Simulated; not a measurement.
# SnSe4Cu2Zn, r2SCAN: a self-consistent calculation at fixed positions

Program: an electronic-structure code (development build), plane waves with its own PAW datasets. The cell is a slab in vacuum. It was generated, and needn't be a real material.

## Input

Lengths are in Å, energies in eV and positions fractional. Keys for the starting density, mixing and convergence are left out.

```yaml
crystal:
  lattice:
    - [8.046247, 0.0, 0.0]
    - [0.00789, 6.907812, 0.0]
    - [0.0, 0.0, 15.596219]
  atoms:
    - { symbol: Sn, position: [0.688736, 0.888706, 0.08113], spin: 0.0 }
    - { symbol: Se, position: [0.943164, 0.068033, 0.138489], spin: 0.0 }
    - { symbol: Se, position: [0.187859, 0.540946, 0.132705], spin: 0.0 }
    - { symbol: Se, position: [0.438485, 0.052496, 0.136018], spin: 0.0 }
    - { symbol: Se, position: [0.682185, 0.534799, 0.125354], spin: 0.0 }
    - { symbol: Cu, position: [0.439014, 0.408571, 0.076065], spin: 1.0 }
    - { symbol: Cu, position: [0.929691, 0.387446, 0.067832], spin: 1.0 }
    - { symbol: Zn, position: [0.187725, 0.858335, 0.082909], spin: 0.0 }
kpoints:
  mp_grid: { grid: [3, 3, 1], shift: [0.5, 0.0, 0.0] }
magnetization:
  spin_polarized: true
scf:
  occupations: { method: fermi_dirac }
hamiltonian:
  pseudopotentials: { kind: paw }
  xc: r2scan
basis:
  ecutwfc: 500
```

## Result

- Free energy: -44539.0455 eV per cell, -5567.3807 eV per atom (its zero depends on the PAW datasets)
- Energy extrapolated to zero smearing: -44538.9633 eV per cell
- Valence electrons: 128
- k-points at the start of the run: 5
- Spin: collinear
- Total spin moment of the cell: about 0.9 μB

Electrons near each atom are the smooth valence density's integral over a sphere (radii in Å: Sn 1.40, Se 1.40, Cu 1.40, Zn 1.40). The spheres may overlap, only waves up to 11 Å⁻¹ are summed, and the values aren't ionic charges. The spin moments are the program's own, from other spheres that don't overlap.

| Atom | Electrons | Spin moment, μB |
|---|---|---|
| Sn 1 | 12.25 | 0.09 |
| Se 2 | 15.00 | 0.07 |
| Se 3 | 15.02 | 0.04 |
| Se 4 | 15.03 | 0.06 |
| Se 5 | 15.08 | 0.08 |
| Cu 6 | 18.41 | 0.08 |
| Cu 7 | 18.29 | 0.07 |
| Zn 8 | 11.12 | 0.00 |

Long-wave Fourier components of the smooth valence density, as its integral over the cell times exp(-iG·r), in electrons:

| h k l | d, Å | Re | Im |
|---|---|---|---|
| 0 0 1 | 15.596 | 97.9 | -75.7 |
| 1 0 0 | 8.046 | -1.23 | 1.68 |
| 0 0 2 | 7.798 | 28.4 | -108 |
| 1 0 1 | 7.151 | -1.31 | 3.15 |
| 1 0 -1 | 7.151 | -0.71 | 1.15 |
| 0 1 0 | 6.908 | -13.7 | -8.84 |
| 0 1 1 | 6.316 | -17.9 | -2.66 |
| 0 1 -1 | 6.316 | -9.14 | -11.8 |
| 1 0 2 | 5.600 | 0.22 | 4.90 |
| 1 0 -2 | 5.600 | -0.50 | 1.05 |
| 1 1 0 | 5.244 | 3.85 | -0.84 |
| 1 -1 0 | 5.238 | -1.93 | 3.57 |
| 0 0 3 | 5.199 | -36.7 | -87.8 |
| 0 1 2 | 5.171 | -18.2 | 6.50 |

This state isn't known to be the ground state.
